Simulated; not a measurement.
# Co2SnNb, a composed functional: a self-consistent calculation at fixed positions

Program: an electronic-structure code (development build), plane waves with its own PAW datasets. The cell is a known structure type with other elements put in, then strained and with its atoms displaced. It was generated, and needn't be a real material.

## Input

Lengths are in Å, energies in eV and positions fractional. Keys for the starting density, mixing and convergence are left out.

```yaml
crystal:
  lattice:
    - [-0.003811, 3.069932, 3.069065]
    - [3.059586, 0.002912, 3.062342]
    - [3.064046, 3.06767, -0.001548]
  atoms:
    - { symbol: Co, position: [0.213931, 0.289216, 0.172219] }
    - { symbol: Co, position: [0.716578, 0.751271, 0.755566] }
    - { symbol: Sn, position: [0.113491, 0.009666, 0.920273] }
    - { symbol: Nb, position: [0.577819, 0.44628, 0.506938] }
kpoints:
  mp_grid: { grid: [5, 5, 5], shift: [0.0, 0.5, 0.0] }
magnetization:
  spin_polarized: false
scf:
  occupations: { method: methfessel_paxton, width: 0.1962 }
  lower_state_search: "off"
hamiltonian:
  pseudopotentials: { kind: paw }
  xc: { exchange: { rpw86: 0.51, rpbe: 0.49 }, correlation: pbe }
basis:
  ecutwfc: 420
```

## Result

- Free energy: -20911.3825 eV per cell, -5227.8456 eV per atom (its zero depends on the PAW datasets)
- Energy extrapolated to zero smearing: -20911.3815 eV per cell
- Valence electrons: 61
- k-points at the start of the run: 63
- Spin: not polarised

Electrons near each atom are the smooth valence density's integral over a sphere (radii in Å: Co 1.39, Sn 1.40, Nb 1.40). The spheres may overlap, only waves up to 11 Å⁻¹ are summed, and the values aren't ionic charges.

| Atom | Electrons |
|---|---|
| Co 1 | 17.25 |
| Co 2 | 17.25 |
| Sn 3 | 12.91 |
| Nb 4 | 11.64 |

Long-wave Fourier components of the smooth valence density, as its integral over the cell times exp(-iG·r), in electrons:

| h k l | d, Å | Re | Im |
|---|---|---|---|
| 1 0 0 | 3.545 | 0.16 | -2.24 |
| 0 0 1 | 3.542 | 7.10 | 6.43 |
| 1 1 1 | 3.539 | -2.81 | -2.24 |
| 0 1 0 | 3.535 | -1.47 | -2.82 |
| 1 0 1 | 3.067 | -8.15 | -16.1 |
| 1 1 0 | 3.067 | -12.6 | -9.26 |
| 0 1 1 | 3.064 | -11.1 | 3.07 |
| 2 1 1 | 2.171 | 23.8 | 2.90 |
| 1 0 -1 | 2.170 | 25.7 | -7.38 |
| 1 1 2 | 2.168 | 25.8 | 10.0 |
| 1 -1 0 | 2.167 | 26.6 | 0.29 |
| 0 1 -1 | 2.167 | 26.7 | -8.10 |
| 1 2 1 | 2.164 | 29.8 | 2.62 |
| 2 1 0 | 1.851 | -0.38 | -2.21 |

This state isn't known to be the ground state.
